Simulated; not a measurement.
# Pt2F4, PBE: a self-consistent calculation at fixed positions

Program: an electronic-structure code (development build), plane waves with its own PAW datasets. The cell is a known structure type with other elements put in, then strained and with its atoms displaced. It was generated, and needn't be a real material.

## Input

Lengths are in Å, energies in eV and positions fractional. Keys for the starting density, mixing and convergence are left out.

```yaml
crystal:
  lattice:
    - [4.800127, 0.059018, 0.018159]
    - [0.059018, 4.762864, 0.138966]
    - [0.012041, 0.092142, 3.276615]
  atoms:
    - { symbol: Pt, position: [0.043544, 0.022725, 0.996532] }
    - { symbol: Pt, position: [0.492211, 0.466245, 0.526624] }
    - { symbol: F, position: [0.302925, 0.297303, 0.015666] }
    - { symbol: F, position: [0.187474, 0.841382, 0.471943] }
    - { symbol: F, position: [0.678712, 0.709311, 0.976523] }
    - { symbol: F, position: [0.706487, 0.17241, 0.491478] }
kpoints:
  mp_grid: { grid: [4, 4, 6], shift: [0.5, 0.0, 0.0] }
magnetization:
  spin_polarized: false
scf:
  occupations: { method: fermi_dirac }
  lower_state_search: "off"
hamiltonian:
  pseudopotentials: { kind: paw }
  xc: pbe
basis:
  ecutwfc: 420
```

## Result

- Free energy: -28267.9773 eV per cell, -4711.3295 eV per atom (its zero depends on the PAW datasets)
- Energy extrapolated to zero smearing: -28267.9179 eV per cell
- Valence electrons: 64
- k-points at the start of the run: 48
- Spin: not polarised

Electrons near each atom are the smooth valence density's integral over a sphere (radii in Å: Pt 1.40, F 0.96). The spheres may overlap, only waves up to 11 Å⁻¹ are summed, and the values aren't ionic charges.

| Atom | Electrons |
|---|---|
| Pt 1 | 17.40 |
| Pt 2 | 17.58 |
| F 3 | 6.89 |
| F 4 | 6.81 |
| F 5 | 6.66 |
| F 6 | 6.89 |

Long-wave Fourier components of the smooth valence density, as its integral over the cell times exp(-iG·r), in electrons:

| h k l | d, Å | Re | Im |
|---|---|---|---|
| 1 0 0 | 4.799 | -4.58 | -4.54 |
| 0 1 0 | 4.756 | 3.15 | -5.21 |
| 1 1 0 | 3.420 | 23.3 | 0.75 |
| 1 -1 0 | 3.338 | 25.7 | -5.97 |
| 0 0 1 | 3.272 | 0.22 | 1.15 |
| 0 1 1 | 2.771 | 11.3 | -1.04 |
| 1 0 1 | 2.712 | 13.2 | -4.54 |
| 1 0 -1 | 2.696 | 16.2 | -0.78 |
| 0 1 -1 | 2.627 | 11.2 | 2.96 |
| 1 1 1 | 2.420 | -15.0 | -8.05 |
| 2 0 0 | 2.400 | 1.80 | -10.1 |
| 1 -1 -1 | 2.380 | 16.7 | 1.26 |
| 0 2 0 | 2.378 | 3.44 | 1.81 |
| 1 1 -1 | 2.312 | -15.4 | -8.33 |

This state isn't known to be the ground state.
